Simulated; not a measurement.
# RhMn3N, PBE0: a self-consistent calculation at fixed positions

Program: an electronic-structure code (development build), plane waves with its own PAW datasets. The cell is a known structure type with other elements put in, then strained and with its atoms displaced. It was generated, and needn't be a real material.

## Input

Lengths are in Å, energies in eV and positions fractional. Keys for the starting density, mixing and convergence are left out.

```yaml
crystal:
  lattice:
    - [3.825585, -0.01449, 0.065765]
    - [-0.01449, 3.807444, -0.042112]
    - [0.065765, -0.042112, 3.924889]
  atoms:
    - { symbol: Rh, position: [0.998152, 0.00555, 0.992267], spin: 1.0 }
    - { symbol: Mn, position: [0.975447, 0.491621, 0.501736], spin: 4.5 }
    - { symbol: Mn, position: [0.514617, 0.001301, 0.493653], spin: 4.5 }
    - { symbol: Mn, position: [0.520721, 0.510315, 0.007823], spin: 4.5 }
    - { symbol: "N", position: [0.512283, 0.507998, 0.50005], spin: 0.0 }
kpoints:
  mp_grid: { grid: [5, 5, 5], shift: [0, 0, 0] }
magnetization:
  spin_polarized: true
scf:
  occupations: { method: fermi_dirac }
hamiltonian:
  pseudopotentials: { kind: paw }
  xc: pbe0
basis:
  ecutwfc: 420
```

## Result

- Free energy: -18483.9618 eV per cell, -3696.7924 eV per atom (its zero depends on the PAW datasets)
- Energy extrapolated to zero smearing: -18483.9569 eV per cell
- Valence electrons: 67
- k-points at the start of the run: 63
- Spin: collinear
- Total spin moment of the cell: about 4.1 μB

Electrons near each atom are the smooth valence density's integral over a sphere (radii in Å: Rh 1.40, Mn 1.40, N 1.02). The spheres may overlap, only waves up to 11 Å⁻¹ are summed, and the values aren't ionic charges. The spin moments are the program's own, from other spheres that don't overlap.

| Atom | Electrons | Spin moment, μB |
|---|---|---|
| Rh 1 | 16.51 | 0.24 |
| Mn 2 | 15.19 | -3.07 |
| Mn 3 | 15.11 | 3.23 |
| Mn 4 | 14.94 | 3.40 |
| N 5 | 5.39 | -0.04 |

Long-wave Fourier components of the smooth valence density, as its integral over the cell times exp(-iG·r), in electrons:

| h k l | d, Å | Re | Im |
|---|---|---|---|
| 0 0 1 | 3.922 | -2.88 | -0.30 |
| 1 0 0 | 3.824 | -2.86 | 4.90 |
| 0 1 0 | 3.807 | -2.83 | -0.20 |
| 1 0 1 | 2.786 | 3.61 | 0.19 |
| 0 1 -1 | 2.762 | 3.30 | 0.26 |
| 1 -1 0 | 2.707 | 3.28 | -0.44 |
| 0 1 1 | 2.703 | 3.26 | 1.17 |
| 1 0 -1 | 2.693 | 3.26 | -2.68 |
| 1 1 0 | 2.688 | 3.24 | -3.52 |
| 1 -1 1 | 2.270 | 30.5 | 0.26 |
| 1 1 1 | 2.226 | 29.7 | -0.36 |
| 1 1 -1 | 2.209 | 29.5 | -0.78 |
| 1 -1 -1 | 2.188 | 29.5 | -0.15 |
| 0 0 2 | 1.961 | 30.6 | 0.33 |

This state isn't known to be the ground state.
